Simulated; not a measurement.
# Au10Eu2, PBE +U: a self-consistent calculation at fixed positions

Program: an electronic-structure code (development build), plane waves with its own PAW datasets. The cell matches entry 1510555 of the Crystallography Open Database, at 1.046 times its volume per atom.

## Input

Lengths are in Å, energies in eV and positions fractional. Keys for the starting density, mixing and convergence are left out.

```yaml
crystal:
  lattice:
    - [5.66030225, 0.0, 4.64416837]
    - [-2.83015113, 4.90196793, 0.0]
    - [5.66030225, 0.0, -4.64416837]
  atoms:
    - { symbol: Au, position: [0.16665, 0.6667, 0.16665] }
    - { symbol: Au, position: [0.66665, 0.6667, 0.66665] }
    - { symbol: Au, position: [0.3333, 0.3333, 0.3333] }
    - { symbol: Au, position: [0.8333, 0.3333, 0.8333] }
    - { symbol: Eu, position: [0.0, 0.0, 0.0], spin: 7.0 }
    - { symbol: Eu, position: [0.5, 0.0, 0.5], spin: 7.0 }
    - { symbol: Au, position: [0.0, 0.0, 0.5] }
    - { symbol: Au, position: [0.5, 0.0, 0.0] }
    - { symbol: Au, position: [0.0, 0.5, 0.5] }
    - { symbol: Au, position: [0.5, 0.5, 0.0] }
    - { symbol: Au, position: [0.25, 0.5, 0.75] }
    - { symbol: Au, position: [0.75, 0.5, 0.25] }
kpoints:
  mp_grid: { grid: [3, 4, 3], shift: [0.0, 0.0, 0.0] }
magnetization:
  spin_polarized: true
scf:
  occupations: { method: fermi_dirac, width: 0.02 }
hamiltonian:
  pseudopotentials: { kind: paw }
  xc: pbe
  hubbard:
    projectors: all-electron-ortho-atomic
    sites: [{ species: Eu, l: f, u_eff: 3.89 }]
basis:
  ecutwfc: 420
```

## Result

- Free energy: -149031.1694 eV per cell, -12419.2641 eV per atom (its zero depends on the PAW datasets)
- Energy extrapolated to zero smearing: -149031.1651 eV per cell
- Valence electrons: 224
- k-points at the start of the run: 14
- Spin: collinear

Electrons near each atom are the smooth valence density's integral over a sphere (radii in Å: Au 1.40, Eu 1.40). The spheres may overlap, only waves up to 11 Å⁻¹ are summed, and the values aren't ionic charges. The spin moments are the program's own, from other spheres that don't overlap.

| Atom | Electrons | Spin moment, μB |
|---|---|---|
| Au 1 | 17.86 | -0.01 |
| Au 2 | 17.86 | -0.01 |
| Au 3 | 17.86 | -0.01 |
| Au 4 | 17.86 | -0.01 |
| Eu 5 | 14.78 | 6.92 |
| Eu 6 | 14.78 | 6.92 |
| Au 7 | 17.86 | 0.01 |
| Au 8 | 17.86 | 0.01 |
| Au 9 | 17.86 | 0.01 |
| Au 10 | 17.86 | 0.01 |
| Au 11 | 17.86 | 0.00 |
| Au 12 | 17.86 | 0.00 |

Long-wave Fourier components of the smooth valence density, as its integral over the cell times exp(-iG·r), in electrons:

| h k l | d, Å | Re | Im |
|---|---|---|---|
| 0 1 0 | 4.902 | -36.2 | 0.00 |
| 1 -1 1 | 4.902 | -36.3 | -0.01 |
| 1 0 1 | 4.902 | -36.3 | -0.01 |
| 1 0 -1 | 4.644 | -4.71 | 0.00 |
| 1 1 -1 | 3.371 | 21.4 | 0.00 |
| 1 -1 -1 | 3.371 | 21.4 | 0.00 |
| 2 -1 0 | 3.371 | 21.4 | -0.01 |
| 0 1 -2 | 3.371 | 21.4 | 0.01 |
| 2 0 0 | 3.371 | 21.4 | -0.01 |
| 0 0 2 | 3.371 | 21.4 | -0.01 |
| 1 -2 1 | 2.830 | 40.5 | 0.01 |
| 1 1 1 | 2.830 | 40.5 | 0.01 |
| 2 -1 2 | 2.830 | 40.5 | 0.03 |
| 0 2 0 | 2.451 | 53.7 | 0.00 |

This state isn't known to be the ground state.
